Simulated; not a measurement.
# SmRh2Si2, PBE: a self-consistent calculation at fixed positions

Program: an electronic-structure code (development build), plane waves with its own PAW datasets. The cell is a known structure type with other elements put in, at an estimated volume. It was generated, and needn't be a real material.

## Input

Lengths are in Å, energies in eV and positions fractional. Keys for the starting density, mixing and convergence are left out.

```yaml
crystal:
  lattice:
    - [0.0, 4.03988386, 0.0]
    - [4.03988386, 0.0, 0.0]
    - [2.01994243, 2.01994243, -5.05390161]
  atoms:
    - { symbol: Sm, position: [0.0, 0.0, 0.0], spin: 5.0 }
    - { symbol: Rh, position: [0.75, 0.25, 0.5], spin: 1.0 }
    - { symbol: Rh, position: [0.25, 0.75, 0.5], spin: 1.0 }
    - { symbol: Si, position: [0.383, 0.383, 0.234] }
    - { symbol: Si, position: [0.617, 0.617, 0.766] }
kpoints:
  mp_grid: { grid: [5, 5, 4], shift: [0.5, 0.5, 0.5] }
magnetization:
  spin_polarized: true
scf:
  occupations: { method: fermi_dirac }
hamiltonian:
  pseudopotentials: { kind: paw }
  xc: pbe
basis:
  ecutwfc: 420
```

## Result

- Free energy: -22327.0009 eV per cell, -4465.4002 eV per atom (its zero depends on the PAW datasets)
- Energy extrapolated to zero smearing: -22326.8747 eV per cell
- Valence electrons: 58
- k-points at the start of the run: 50 (the crystal's symmetry wasn't imposed)
- Spin: collinear
- Total spin moment of the cell: about 5.7 μB

Electrons near each atom are the smooth valence density's integral over a sphere (radii in Å: Sm 1.40, Rh 1.40, Si 1.40). The spheres may overlap, only waves up to 11 Å⁻¹ are summed, and the values aren't ionic charges. The spin moments are the program's own, from other spheres that don't overlap.

| Atom | Electrons | Spin moment, μB |
|---|---|---|
| Sm 1 | 13.79 | 5.46 |
| Rh 2 | 16.52 | 0.00 |
| Rh 3 | 16.52 | 0.00 |
| Si 4 | 3.86 | 0.00 |
| Si 5 | 3.86 | 0.00 |

Long-wave Fourier components of the smooth valence density, as its integral over the cell times exp(-iG·r), in electrons:

| h k l | d, Å | Re | Im |
|---|---|---|---|
| 0 0 1 | 5.054 | -15.6 | 0.00 |
| 0 1 1 | 3.751 | 7.87 | 0.00 |
| 1 0 1 | 3.751 | 7.87 | 0.00 |
| 0 1 0 | 3.751 | 7.87 | 0.00 |
| 1 0 0 | 3.751 | 7.87 | 0.00 |
| 1 -1 0 | 2.857 | -10.4 | 0.00 |
| 1 1 1 | 2.857 | -10.4 | 0.00 |
| 0 1 2 | 2.587 | 8.18 | 0.00 |
| 1 0 2 | 2.587 | 8.18 | 0.00 |
| 0 1 -1 | 2.587 | 8.18 | 0.00 |
| 1 0 -1 | 2.587 | 8.17 | 0.00 |
| 0 0 2 | 2.527 | 24.1 | 0.00 |
| 1 1 2 | 2.487 | 24.9 | 0.00 |
| 1 -1 1 | 2.487 | 24.9 | 0.00 |

This state isn't known to be the ground state. An open f shell has many self-consistent states, and a run often ends in a higher one.
